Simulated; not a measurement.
# NaBrS2, a composed functional: a self-consistent calculation at fixed positions

Program: an electronic-structure code (development build), plane waves with its own PAW datasets. The cell is a known structure type with other elements put in, at an estimated volume. It was generated, and needn't be a real material.

## Input

Lengths are in Å, energies in eV and positions fractional. Keys for the starting density, mixing and convergence are left out.

```yaml
crystal:
  lattice:
    - [4.051746, 0.0, 0.0]
    - [-2.025873, 3.508919, 0.0]
    - [-2.025873, 1.169636, 6.702934]
  atoms:
    - { symbol: Na, position: [0.0, 0.0, 0.0] }
    - { symbol: Br, position: [0.5, 0.5, 0.5] }
    - { symbol: S, position: [0.24472, 0.75528, 0.73416] }
    - { symbol: S, position: [0.75528, 0.24472, 0.26584] }
kpoints:
  mp_grid: { grid: [3, 3, 2], shift: [0, 0, 0] }
magnetization:
  spin_polarized: false
scf:
  occupations: { method: fermi_dirac }
hamiltonian:
  pseudopotentials: { kind: paw }
  xc:
    exchange: pbe
    correlation: pbe
    exx: { coeff: 0.168, omega: 0.158 }
basis:
  ecutwfc: 420
```

## Result

The hybrid ran on the mesh above. Its free energy and density were then corrected to a 5×5×3 mesh, by adding the change that a PBE run showed between the two meshes.

- Free energy: -6073.6057 eV per cell, -1518.4014 eV per atom (its zero depends on the PAW datasets)
- Valence electrons: 28
- k-points at the start of the run: 8
- Spin: not polarised

Electrons near each atom are the smooth valence density's integral over a sphere (radii in Å: Na 1.40, Br 1.40, S 1.32). The spheres may overlap, only waves up to 11 Å⁻¹ are summed, and the values aren't ionic charges.

| Atom | Electrons |
|---|---|
| Na 1 | 8.24 |
| Br 2 | 5.74 |
| S 3 | 5.02 |
| S 4 | 5.02 |

Long-wave Fourier components of the smooth valence density, as its integral over the cell times exp(-iG·r), in electrons:

| h k l | d, Å | Re | Im |
|---|---|---|---|
| 0 0 1 | 6.703 | 1.45 | 0.00 |
| 0 1 0 | 3.457 | 3.80 | 0.00 |
| 1 0 0 | 3.457 | 3.80 | 0.00 |
| 1 -1 -1 | 3.457 | 3.79 | 0.00 |
| 0 0 2 | 3.352 | 4.17 | 0.00 |
| 0 1 1 | 3.313 | 4.07 | 0.00 |
| 1 0 -1 | 3.313 | 4.07 | 0.00 |
| 1 -1 0 | 3.313 | 4.08 | 0.00 |
| 0 1 -1 | 2.877 | 13.7 | 0.00 |
| 1 0 1 | 2.877 | 13.7 | 0.00 |
| 1 -1 -2 | 2.877 | 13.7 | 0.00 |
| 0 1 2 | 2.644 | 4.88 | 0.00 |
| 1 0 -2 | 2.644 | 4.88 | 0.00 |
| 1 -1 1 | 2.644 | 4.87 | 0.00 |

This state isn't known to be the ground state.
